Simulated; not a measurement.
# Pt2H8K4, PBE: a self-consistent calculation at fixed positions

Program: an electronic-structure code (development build), plane waves with its own PAW datasets. The cell is a slab in vacuum. It was generated, and needn't be a real material.

## Input

Lengths are in Å, energies in eV and positions fractional. Keys for the starting density, mixing and convergence are left out.

```yaml
crystal:
  lattice:
    - [5.740566, 0.0, 0.0]
    - [0.064011, 8.160979, 0.0]
    - [0.0, 0.0, 18.627657]
  atoms:
    - { symbol: Pt, position: [0.039252, 0.005671, 0.02667] }
    - { symbol: Pt, position: [0.497531, 0.490929, 0.182126] }
    - { symbol: H, position: [0.206188, 0.017568, 0.084732] }
    - { symbol: H, position: [0.71014, 0.51073, 0.113537] }
    - { symbol: H, position: [0.814315, 0.980583, 0.277651] }
    - { symbol: H, position: [0.330762, 0.494458, 0.237477] }
    - { symbol: H, position: [0.004053, 0.215433, 0.030324] }
    - { symbol: H, position: [0.494358, 0.680007, 0.183368] }
    - { symbol: H, position: [0.491738, 0.299057, 0.182682] }
    - { symbol: H, position: [0.999247, 0.796341, 0.020325] }
    - { symbol: K, position: [0.49764, 0.267275, 0.032751] }
    - { symbol: K, position: [0.491221, 0.74396, 0.035121] }
    - { symbol: K, position: [0.990938, 0.251146, 0.186129] }
    - { symbol: K, position: [0.00848, 0.750127, 0.186177] }
kpoints:
  mp_grid: { grid: [3, 3, 1], shift: [0.5, 0.0, 0.0] }
magnetization:
  spin_polarized: false
scf:
  occupations: { method: gaussian, width: 0.032 }
  lower_state_search: "off"
hamiltonian:
  pseudopotentials: { kind: paw }
  xc: pbe
basis:
  ecutwfc: 420
```

## Result

- Free energy: -31324.2486 eV per cell, -2237.4463 eV per atom (its zero depends on the PAW datasets)
- Energy extrapolated to zero smearing: -31324.2442 eV per cell
- Valence electrons: 80
- k-points at the start of the run: 5
- Spin: not polarised

Electrons near each atom are the smooth valence density's integral over a sphere (radii in Å: Pt 1.40, H 0.66, K 1.40). The spheres may overlap, only waves up to 11 Å⁻¹ are summed, and the values aren't ionic charges.

| Atom | Electrons |
|---|---|
| Pt 1 | 17.21 |
| Pt 2 | 17.62 |
| H 3 | 0.82 |
| H 4 | 0.66 |
| H 5 | 0.53 |
| H 6 | 0.90 |
| H 7 | 0.66 |
| H 8 | 0.77 |
| H 9 | 0.76 |
| H 10 | 0.66 |
| K 11 | 7.82 |
| K 12 | 7.82 |
| K 13 | 7.81 |
| K 14 | 7.81 |

Long-wave Fourier components of the smooth valence density, as its integral over the cell times exp(-iG·r), in electrons:

| h k l | d, Å | Re | Im |
|---|---|---|---|
| 0 0 1 | 18.628 | 53.0 | -44.6 |
| 0 0 2 | 9.314 | 7.49 | -41.0 |
| 0 1 0 | 8.161 | -1.38 | -1.53 |
| 0 1 1 | 7.475 | 7.40 | 12.3 |
| 0 1 -1 | 7.475 | 9.13 | -14.4 |
| 0 0 3 | 6.209 | -3.73 | -7.11 |
| 0 1 2 | 6.138 | 24.7 | 8.44 |
| 0 1 -2 | 6.138 | 26.6 | -8.59 |
| 1 0 0 | 5.740 | -0.51 | -4.45 |
| 1 0 1 | 5.486 | 0.46 | -1.61 |
| 1 0 -1 | 5.486 | 1.74 | -7.75 |
| 0 1 3 | 4.941 | 28.8 | -10.8 |
| 0 1 -3 | 4.941 | 28.9 | 11.5 |
| 1 0 2 | 4.887 | 2.75 | -0.81 |

This state isn't known to be the ground state.
